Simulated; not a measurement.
# O7SrNb2Li2Fe, r2SCAN: a self-consistent calculation at fixed positions

Program: an electronic-structure code (development build), plane waves with its own PAW datasets. The cell is a crystal's, with a point defect. It was generated, and needn't be a real material.

## Input

Lengths are in Å, energies in eV and positions fractional. Keys for the starting density, mixing and convergence are left out.

```yaml
crystal:
  lattice:
    - [-2.96765, 2.967611, -0.143009]
    - [3.236048, -0.191803, 9.631167]
    - [2.87447, 2.874554, 0.05265]
  atoms:
    - { symbol: O, position: [0.338097, 0.564272, 0.728008] }
    - { symbol: O, position: [0.73944, 0.417186, 0.238361] }
    - { symbol: Sr, position: [0.977027, 0.991377, 0.060005] }
    - { symbol: O, position: [0.499119, 0.99761, 0.557488] }
    - { symbol: Nb, position: [0.406362, 0.775896, 0.596097] }
    - { symbol: Nb, position: [0.615364, 0.221276, 0.357375] }
    - { symbol: Li, position: [0.226055, 0.491956, 0.280125] }
    - { symbol: Li, position: [0.738481, 0.496192, 0.690355] }
    - { symbol: O, position: [0.149491, 0.20141, 0.426819] }
    - { symbol: O, position: [0.468526, 0.793592, 0.129839] }
    - { symbol: O, position: [0.840788, 0.796041, 0.580363] }
    - { symbol: O, position: [0.58036, 0.245803, 0.893522] }
    - { symbol: Fe, position: [0.222296, 0.322813, 0.671142] }
kpoints:
  mp_grid: { grid: [5, 2, 5], shift: [0.0, 0.0, 0.0] }
magnetization:
  spin_polarized: true
scf:
  occupations: { method: gaussian, width: 0.1221 }
hamiltonian:
  pseudopotentials: { kind: paw }
  xc: r2scan
total_charge: -1
basis:
  ecutwfc: 500
```

## Result

- Free energy: -21556.4601 eV per cell, -1658.1892 eV per atom (its zero depends on the PAW datasets)
- Energy extrapolated to zero smearing: -21556.4465 eV per cell
- Valence electrons: 101
- k-points at the start of the run: 26
- Spin: collinear
- Total spin moment of the cell: about 1.0 μB

Electrons near each atom are the smooth valence density's integral over a sphere (radii in Å: O 0.95, Sr 1.40, Nb 1.40, Li 1.40, Fe 1.40). The spheres may overlap, only waves up to 11 Å⁻¹ are summed, and the values aren't ionic charges. The spin moments are the program's own, from other spheres that don't overlap.

| Atom | Electrons | Spin moment, μB |
|---|---|---|
| O 1 | 5.70 | -0.01 |
| O 2 | 5.79 | 0.03 |
| Sr 3 | 8.07 | -0.01 |
| O 4 | 5.72 | 0.01 |
| Nb 5 | 12.19 | -0.28 |
| Nb 6 | 12.33 | -0.34 |
| Li 7 | 3.39 | 0.00 |
| Li 8 | 3.08 | -0.01 |
| O 9 | 5.93 | 0.03 |
| O 10 | 5.81 | 0.00 |
| O 11 | 5.85 | 0.00 |
| O 12 | 5.86 | 0.02 |
| Fe 13 | 16.38 | 2.14 |

Long-wave Fourier components of the smooth valence density, as its integral over the cell times exp(-iG·r), in electrons:

| h k l | d, Å | Re | Im |
|---|---|---|---|
| 0 1 0 | 9.514 | 1.26 | -14.2 |
| 0 2 0 | 4.757 | -22.0 | 15.1 |
| 1 -1 0 | 4.151 | 2.06 | 10.3 |
| 1 0 0 | 4.034 | -17.3 | -8.51 |
| 0 1 1 | 3.995 | -2.14 | -3.77 |
| 0 0 1 | 3.954 | -20.9 | 8.66 |
| 1 -2 0 | 3.611 | 11.4 | 3.99 |
| 0 2 1 | 3.462 | 8.98 | -6.95 |
| 1 1 0 | 3.391 | -2.10 | 1.88 |
| 0 1 -1 | 3.383 | 3.50 | 9.33 |
| 0 3 0 | 3.171 | -2.58 | 3.74 |
| 1 0 1 | 2.919 | 19.5 | 5.41 |
| 1 -3 0 | 2.918 | 2.14 | -7.76 |
| 1 -1 -1 | 2.915 | 9.84 | -14.9 |

This state isn't known to be the ground state.
